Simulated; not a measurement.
# Ni2As2Te2, LDA with spin-orbit coupling: a self-consistent calculation at fixed positions

Program: an electronic-structure code (development build), plane waves with its own PAW datasets. The cell is a known structure type with other elements put in, at an estimated volume. It was generated, and needn't be a real material.

## Input

Lengths are in Å, energies in eV and positions fractional. Keys for the starting density, mixing and convergence are left out.

```yaml
crystal:
  lattice:
    - [0.0, 5.16225041, 0.0]
    - [3.51388283, 0.0, 0.0]
    - [1.75694142, 2.58112571, -6.29115732]
  atoms:
    - { symbol: Ni, position: [0.11847, 0.61847, 0.76306], spin: 2, spin_axis: [-0.41722, -0.00444, 0.90879] }
    - { symbol: Ni, position: [0.88153, 0.38153, 0.23694], spin: 2, spin_axis: [-0.41722, -0.00444, 0.90879] }
    - { symbol: As, position: [0.25672, 0.0, 0.0] }
    - { symbol: As, position: [0.74328, 0.0, 0.0] }
    - { symbol: Te, position: [0.29073, 0.29073, 0.41854] }
    - { symbol: Te, position: [0.70927, 0.70927, 0.58146] }
kpoints:
  mp_grid: { grid: [4, 5, 3], shift: [0.5, 0.0, 0.0] }
magnetization:
  noncollinear: true
  spin_orbit: true
scf:
  occupations: { method: gaussian, width: 0.0234 }
hamiltonian:
  pseudopotentials: { kind: paw_fr }
  xc: lda
basis:
  ecutwfc: 420
```

## Result

- Free energy: -34753.9351 eV per cell, -5792.3225 eV per atom (its zero depends on the PAW datasets)
- Energy extrapolated to zero smearing: -34753.9345 eV per cell
- Valence electrons: 98
- k-points at the start of the run: 30
- Spin: spinor wavefunctions, with every site's spin moment under 0.01 μB

Electrons near each atom are the smooth valence density's integral over a sphere (radii in Å: Ni 1.38, As 1.40, Te 1.40). The spheres may overlap, only waves up to 11 Å⁻¹ are summed, and the values aren't ionic charges.

| Atom | Electrons |
|---|---|
| Ni 1 | 17.50 |
| Ni 2 | 17.50 |
| As 3 | 14.00 |
| As 4 | 14.00 |
| Te 5 | 14.01 |
| Te 6 | 14.01 |

Long-wave Fourier components of the smooth valence density, as its integral over the cell times exp(-iG·r), in electrons:

| h k l | d, Å | Re | Im |
|---|---|---|---|
| 0 0 1 | 6.291 | 5.52 | 0.00 |
| 1 0 1 | 4.776 | 16.1 | 0.00 |
| 1 0 0 | 4.776 | 16.0 | 0.00 |
| 0 1 1 | 3.384 | -4.77 | 0.00 |
| 0 1 0 | 3.384 | -4.77 | 0.00 |
| 1 0 2 | 3.255 | -4.37 | 0.00 |
| 1 0 -1 | 3.255 | -4.37 | 0.00 |
| 0 0 2 | 3.146 | 3.26 | 0.00 |
| 1 1 1 | 2.905 | -9.44 | 0.00 |
| 1 -1 0 | 2.905 | -9.45 | 0.00 |
| 0 1 2 | 2.693 | 46.1 | 0.00 |
| 0 1 -1 | 2.693 | 46.1 | 0.00 |
| 1 1 2 | 2.637 | -17.3 | 0.00 |
| 1 -1 1 | 2.637 | -17.3 | 0.00 |

This state isn't known to be the ground state.
